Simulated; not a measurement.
# Si2Rh2, r2SCAN: a self-consistent calculation at fixed positions

Program: an electronic-structure code (development build), plane waves with its own PAW datasets. The cell is a known structure type with other elements put in, at an estimated volume. It was generated, and needn't be a real material.

## Input

Lengths are in Å, energies in eV and positions fractional. Keys for the starting density, mixing and convergence are left out.

```yaml
crystal:
  lattice:
    - [1.6863456, 2.92083506, 0.0]
    - [-1.6863456, 2.92083506, 0.0]
    - [0.0, 0.0, 4.78431785]
  atoms:
    - { symbol: Si, position: [0.3333, 0.3334, 0.25] }
    - { symbol: Si, position: [0.6666, 0.6667, 0.75] }
    - { symbol: Rh, position: [0.0, 0.0, 0.0] }
    - { symbol: Rh, position: [0.0, 0.0, 0.5] }
kpoints:
  mp_grid: { grid: [6, 6, 4], shift: [0.0, 0.0, 0.5] }
magnetization:
  spin_polarized: false
scf:
  occupations: { method: fermi_dirac }
hamiltonian:
  pseudopotentials: { kind: paw }
  xc: r2scan
basis:
  ecutwfc: 500
```

## Result

- Free energy: -14108.5837 eV per cell, -3527.1459 eV per atom (its zero depends on the PAW datasets)
- Energy extrapolated to zero smearing: -14108.5549 eV per cell
- Valence electrons: 42
- k-points at the start of the run: 26
- Spin: not polarised

Electrons near each atom are the smooth valence density's integral over a sphere (radii in Å: Si 1.40, Rh 1.40). The spheres may overlap, only waves up to 11 Å⁻¹ are summed, and the values aren't ionic charges.

| Atom | Electrons |
|---|---|
| Si 1 | 4.60 |
| Si 2 | 4.60 |
| Rh 3 | 17.51 |
| Rh 4 | 17.51 |

Long-wave Fourier components of the smooth valence density, as the integral over the cell of the density times exp(-iG·r), in electrons:

| h k l | d, Å | Re | Im |
|---|---|---|---|
| 0 1 0 | 2.921 | 20.0 | 0.00 |
| 1 0 0 | 2.921 | 20.0 | 0.00 |
| 1 1 0 | 2.921 | 20.0 | 0.00 |
| 0 1 1 | 2.493 | -0.90 | 0.00 |
| 0 1 -1 | 2.493 | 0.90 | 0.00 |
| 1 0 1 | 2.493 | -0.90 | 0.00 |
| 1 0 -1 | 2.493 | 0.90 | 0.00 |
| 1 1 1 | 2.493 | 0.90 | 0.00 |
| 1 1 -1 | 2.493 | -0.90 | 0.00 |
| 0 0 2 | 2.392 | 16.2 | 0.00 |
| 0 1 2 | 1.851 | 11.6 | 0.00 |
| 0 1 -2 | 1.851 | 11.6 | 0.00 |
| 1 0 2 | 1.851 | 11.6 | 0.00 |
| 1 0 -2 | 1.851 | 11.6 | 0.00 |

This state isn't known to be the ground state.
